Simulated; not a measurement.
# Pd6Pb3TlAs2, a composed functional: a self-consistent calculation at fixed positions

Program: an electronic-structure code (development build), plane waves with its own PAW datasets. The cell is a crystal's, with a point defect. It was generated, and needn't be a real material.

## Input

Lengths are in Å, energies in eV and positions fractional. Keys for the starting density, mixing and convergence are left out.

```yaml
crystal:
  lattice:
    - [5.860035, 3.444236, -0.0499]
    - [5.877107, -3.47374, 0.084342]
    - [-0.016871, 0.11364, -5.952561]
  atoms:
    - { symbol: Pd, position: [0.930476, 0.059993, 0.968507] }
    - { symbol: Pd, position: [0.056136, 0.942448, 0.474557] }
    - { symbol: Pb, position: [0.655846, 0.973735, 0.682675] }
    - { symbol: Tl, position: [0.339772, 0.02787, 0.201218] }
    - { symbol: Pb, position: [0.003542, 0.350224, 0.704715] }
    - { symbol: Pb, position: [0.992795, 0.656088, 0.211978] }
    - { symbol: As, position: [0.277449, 0.73043, 0.7898] }
    - { symbol: As, position: [0.706287, 0.288442, 0.320886] }
    - { symbol: Pd, position: [0.443852, 0.321577, 0.009485] }
    - { symbol: Pd, position: [0.577169, 0.672994, 0.522335] }
    - { symbol: Pd, position: [0.654813, 0.588341, 0.990426] }
    - { symbol: Pd, position: [0.33016, 0.424673, 0.488984] }
kpoints:
  mp_grid: { grid: [3, 3, 3], shift: [0.5, 0.0, 0.0] }
magnetization:
  spin_polarized: false
scf:
  occupations: { method: gaussian, width: 0.0209 }
  lower_state_search: "off"
hamiltonian:
  pseudopotentials: { kind: paw }
  xc: { exchange: rpw86, correlation: lyp }
basis:
  ecutwfc: 420
```

## Result

- Free energy: -99304.1548 eV per cell, -8275.3462 eV per atom (its zero depends on the PAW datasets)
- Energy extrapolated to zero smearing: -99304.1538 eV per cell
- Valence electrons: 193
- k-points at the start of the run: 14
- Spin: not polarised

Electrons near each atom are the smooth valence density's integral over a sphere (radii in Å: Pd 1.40, Pb 1.40, Tl 1.40, As 1.40). The spheres may overlap, only waves up to 11 Å⁻¹ are summed, and the values aren't ionic charges.

| Atom | Electrons |
|---|---|
| Pd 1 | 17.39 |
| Pd 2 | 17.45 |
| Pb 3 | 12.15 |
| Tl 4 | 11.36 |
| Pb 5 | 12.11 |
| Pb 6 | 12.11 |
| As 7 | 14.26 |
| As 8 | 14.23 |
| Pd 9 | 17.35 |
| Pd 10 | 17.49 |
| Pd 11 | 17.34 |
| Pd 12 | 17.43 |

Long-wave Fourier components of the smooth valence density, as its integral over the cell times exp(-iG·r), in electrons:

| h k l | d, Å | Re | Im |
|---|---|---|---|
| 0 1 0 | 5.970 | -8.42 | 1.22 |
| 0 0 1 | 5.949 | -4.39 | 2.76 |
| 1 0 0 | 5.945 | -11.3 | 2.85 |
| 1 1 0 | 5.868 | 32.0 | 1.39 |
| 0 1 -1 | 4.292 | 11.7 | -11.9 |
| 1 0 1 | 4.270 | 1.44 | 10.1 |
| 1 1 -1 | 4.190 | -7.21 | -1.57 |
| 1 1 1 | 4.166 | 8.13 | 0.25 |
| 1 0 -1 | 4.143 | -4.19 | 10.2 |
| 0 1 1 | 4.140 | -10.2 | -9.23 |
| 1 -1 0 | 3.457 | 25.2 | -0.83 |
| 1 2 0 | 3.412 | 37.0 | 0.22 |
| 2 1 0 | 3.398 | 33.6 | 0.89 |
| 1 -1 1 | 3.040 | -34.6 | -16.4 |

This state isn't known to be the ground state.
